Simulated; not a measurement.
# Ta2As4Cu2, PBE0: a self-consistent calculation at fixed positions

Program: an electronic-structure code (development build), plane waves with its own PAW datasets. The cell is a known structure type with other elements put in, at an estimated volume. It was generated, and needn't be a real material.

## Input

Lengths are in Å, energies in eV and positions fractional. Keys for the starting density, mixing and convergence are left out.

```yaml
crystal:
  lattice:
    - [3.77937, 0.0, 0.0]
    - [0.0, 3.77937, 0.0]
    - [0.0, 0.0, 9.592294]
  atoms:
    - { symbol: Ta, position: [0.25, 0.25, 0.23803] }
    - { symbol: Ta, position: [0.75, 0.75, 0.76197] }
    - { symbol: As, position: [0.75, 0.25, 0.0] }
    - { symbol: As, position: [0.25, 0.75, 0.0] }
    - { symbol: As, position: [0.75, 0.75, 0.34006] }
    - { symbol: As, position: [0.25, 0.25, 0.65994] }
    - { symbol: Cu, position: [0.75, 0.25, 0.5] }
    - { symbol: Cu, position: [0.25, 0.75, 0.5] }
kpoints:
  mp_grid: { grid: [3, 3, 1], shift: [0, 0, 0] }
magnetization:
  spin_polarized: false
scf:
  occupations: { method: fermi_dirac }
hamiltonian:
  pseudopotentials: { kind: paw }
  xc: pbe0
basis:
  ecutwfc: 420
```

## Result

The hybrid ran on the mesh above. Its free energy and density were then corrected to a 5×5×2 mesh, by adding the change that a PBE run showed between the two meshes.

- Free energy: -52537.1452 eV per cell, -6567.1431 eV per atom (its zero depends on the PAW datasets)
- Valence electrons: 124
- k-points at the start of the run: 3
- Spin: not polarised

Electrons near each atom are the smooth valence density's integral over a sphere (radii in Å: Ta 1.40, As 1.40, Cu 1.40). The spheres may overlap, only waves up to 11 Å⁻¹ are summed, and the values aren't ionic charges.

| Atom | Electrons |
|---|---|
| Ta 1 | 10.90 |
| Ta 2 | 10.90 |
| As 3 | 14.15 |
| As 4 | 14.15 |
| As 5 | 14.34 |
| As 6 | 14.34 |
| Cu 7 | 18.92 |
| Cu 8 | 18.92 |

Long-wave Fourier components of the smooth valence density, as its integral over the cell times exp(-iG·r), in electrons:

| h k l | d, Å | Re | Im |
|---|---|---|---|
| 0 0 1 | 9.592 | -21.8 | 0.00 |
| 0 0 2 | 4.796 | 29.4 | 0.00 |
| 0 1 1 | 3.516 | 3.45 | 0.00 |
| 0 1 -1 | 3.516 | -3.45 | 0.00 |
| 1 0 1 | 3.516 | 3.45 | 0.00 |
| 1 0 -1 | 3.516 | -3.45 | 0.00 |
| 0 0 3 | 3.197 | 8.38 | 0.00 |
| 0 1 2 | 2.969 | -19.9 | 0.00 |
| 0 1 -2 | 2.969 | 19.9 | 0.00 |
| 1 0 2 | 2.969 | -19.9 | 0.00 |
| 1 0 -2 | 2.969 | 19.9 | 0.00 |
| 1 1 0 | 2.672 | 16.5 | 0.00 |
| 1 -1 0 | 2.672 | -16.5 | 0.00 |
| 1 1 1 | 2.574 | -0.24 | 0.00 |

This state isn't known to be the ground state.
